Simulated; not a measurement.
# Hg4MnGe2S7, a composed functional: a self-consistent calculation at fixed positions

Program: an electronic-structure code (development build), plane waves with its own PAW datasets. The cell is a known structure type with other elements put in, at an estimated volume. It was generated, and needn't be a real material.

## Input

Lengths are in Å, energies in eV and positions fractional. Keys for the starting density, mixing and convergence are left out.

```yaml
crystal:
  lattice:
    - [0.0, 5.697277, 0.0]
    - [6.240915, -2.848639, 0.0]
    - [1.33552, 0.0, -8.767602]
  atoms:
    - { symbol: Hg, position: [0.84838, 0.28596, 0.06516] }
    - { symbol: Hg, position: [0.56242, 0.71404, 0.93484] }
    - { symbol: Hg, position: [0.42127, 0.42294, 0.35771] }
    - { symbol: Hg, position: [0.99833, 0.57706, 0.64229] }
    - { symbol: Mn, position: [0.72, 0.0, 0.5] }
    - { symbol: Ge, position: [0.15374, 0.85048, 0.21629] }
    - { symbol: Ge, position: [0.30326, 0.14952, 0.78371] }
    - { symbol: S, position: [0.9789, 0.0, 0.0] }
    - { symbol: S, position: [0.52764, 0.13668, 0.28209] }
    - { symbol: S, position: [0.39096, 0.86332, 0.71791] }
    - { symbol: S, position: [0.2366, 0.5678, 0.1469] }
    - { symbol: S, position: [0.6688, 0.4322, 0.8531] }
    - { symbol: S, position: [0.82728, 0.71376, 0.4182] }
    - { symbol: S, position: [0.11352, 0.28624, 0.5818] }
kpoints:
  mp_grid: { grid: [4, 3, 2], shift: [0.5, 0.5, 0.0] }
magnetization:
  spin_polarized: false
scf:
  occupations: { method: fermi_dirac }
  lower_state_search: "off"
hamiltonian:
  pseudopotentials: { kind: paw }
  xc: { exchange: { slater: 0.12, pbe: 0.88 }, correlation: pbe }
total_charge: 1
basis:
  ecutwfc: 420
```

## Result

- Free energy: -73800.1707 eV per cell, -5271.4408 eV per atom (its zero depends on the PAW datasets)
- Energy extrapolated to zero smearing: -73799.9886 eV per cell
- Valence electrons: 164
- k-points at the start of the run: 12
- Spin: not polarised

Electrons near each atom are the smooth valence density's integral over a sphere (radii in Å: Hg 1.40, Mn 1.40, Ge 1.40, S 1.32). The spheres may overlap, only waves up to 11 Å⁻¹ are summed, and the values aren't ionic charges.

| Atom | Electrons |
|---|---|
| Hg 1 | 18.71 |
| Hg 2 | 18.71 |
| Hg 3 | 18.71 |
| Hg 4 | 18.71 |
| Mn 5 | 14.09 |
| Ge 6 | 12.90 |
| Ge 7 | 12.90 |
| S 8 | 5.35 |
| S 9 | 5.39 |
| S 10 | 5.39 |
| S 11 | 5.48 |
| S 12 | 5.48 |
| S 13 | 5.38 |
| S 14 | 5.38 |

Long-wave Fourier components of the smooth valence density, as its integral over the cell times exp(-iG·r), in electrons:

| h k l | d, Å | Re | Im |
|---|---|---|---|
| 0 0 1 | 8.768 | 2.53 | 0.00 |
| 0 1 0 | 6.170 | -10.6 | 0.00 |
| 0 1 1 | 5.446 | -4.00 | 0.00 |
| 1 0 0 | 5.173 | -3.09 | 2.96 |
| 1 -1 0 | 5.173 | -3.09 | 2.96 |
| 0 1 -1 | 4.722 | 7.08 | 0.00 |
| 1 0 1 | 4.583 | -4.87 | 8.77 |
| 1 -1 -1 | 4.583 | -4.87 | 8.77 |
| 0 0 2 | 4.384 | 4.97 | 0.00 |
| 1 0 -1 | 4.337 | -1.45 | 1.98 |
| 1 -1 1 | 4.337 | -1.45 | 1.98 |
| 0 1 2 | 3.858 | 0.07 | 0.00 |
| 1 -1 -2 | 3.454 | 3.19 | -4.64 |
| 1 0 2 | 3.454 | 3.19 | -4.64 |

This state isn't known to be the ground state.
